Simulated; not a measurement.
# Te6CrCd, r2SCAN with spin-orbit coupling: a self-consistent calculation at fixed positions

Program: an electronic-structure code (development build), plane waves with its own PAW datasets. The cell is a known structure type with other elements put in, at an estimated volume. It was generated, and needn't be a real material.

## Input

Lengths are in Å, energies in eV and positions fractional. Keys for the starting density, mixing and convergence are left out.

```yaml
crystal:
  lattice:
    - [6.845704, 0.0, 0.0]
    - [-3.422852, 5.928556, 0.0]
    - [0.0, -3.952366, 6.347762]
  atoms:
    - { symbol: Te, position: [0.2385, 0.857, 0.7855] }
    - { symbol: Te, position: [0.9285, 0.167, 0.7855] }
    - { symbol: Te, position: [0.6185, 0.547, 0.7855] }
    - { symbol: Te, position: [0.7615, 0.143, 0.2145] }
    - { symbol: Te, position: [0.0715, 0.833, 0.2145] }
    - { symbol: Te, position: [0.3815, 0.453, 0.2145] }
    - { symbol: Cr, position: [0.0, 0.0, 0.0] }
    - { symbol: Cd, position: [0.5, 0.0, 0.5] }
kpoints:
  mp_grid: { grid: [3, 4, 3], shift: [0.0, 0.5, 0.0] }
magnetization:
  noncollinear: true
  spin_orbit: true
scf:
  occupations: { method: fermi_dirac }
hamiltonian:
  pseudopotentials: { kind: paw_fr }
  xc: r2scan
basis:
  ecutwfc: 500
```

## Result

- Free energy: -53540.3915 eV per cell, -6692.5489 eV per atom (its zero depends on the PAW datasets)
- Energy extrapolated to zero smearing: -53540.2369 eV per cell
- Valence electrons: 130
- k-points at the start of the run: 18
- Spin: spinor wavefunctions, with every site's spin moment under 0.01 μB

Electrons near each atom are the smooth valence density's integral over a sphere (radii in Å: Te 1.40, Cr 1.40, Cd 1.40). The spheres may overlap, only waves up to 11 Å⁻¹ are summed, and the values aren't ionic charges.

| Atom | Electrons |
|---|---|
| Te 1 | 14.02 |
| Te 2 | 14.02 |
| Te 3 | 14.02 |
| Te 4 | 14.02 |
| Te 5 | 14.02 |
| Te 6 | 14.02 |
| Cr 7 | 13.83 |
| Cd 8 | 18.68 |

Long-wave Fourier components of the smooth valence density, as its integral over the cell times exp(-iG·r), in electrons:

| h k l | d, Å | Re | Im |
|---|---|---|---|
| 0 0 1 | 6.348 | 13.1 | 0.00 |
| 0 1 -1 | 5.661 | 1.13 | 0.00 |
| 1 0 0 | 5.661 | 1.13 | 0.00 |
| 1 -1 0 | 5.661 | 1.14 | 0.00 |
| 0 1 0 | 5.033 | 33.1 | 0.00 |
| 1 0 -1 | 5.033 | 33.1 | 0.00 |
| 1 -1 1 | 5.033 | 33.1 | 0.00 |
| 0 1 -2 | 3.712 | 24.5 | 0.00 |
| 1 0 1 | 3.712 | 24.5 | 0.00 |
| 1 -1 -1 | 3.712 | 24.5 | 0.00 |
| 1 1 -1 | 3.423 | -5.66 | 0.00 |
| 1 -2 1 | 3.423 | -5.66 | 0.00 |
| 2 -1 0 | 3.423 | -5.66 | 0.00 |
| 0 1 1 | 3.204 | -7.48 | 0.00 |

A later search on this cell and these settings reached a state 96 meV per atom lower, so the state above isn't the ground state.
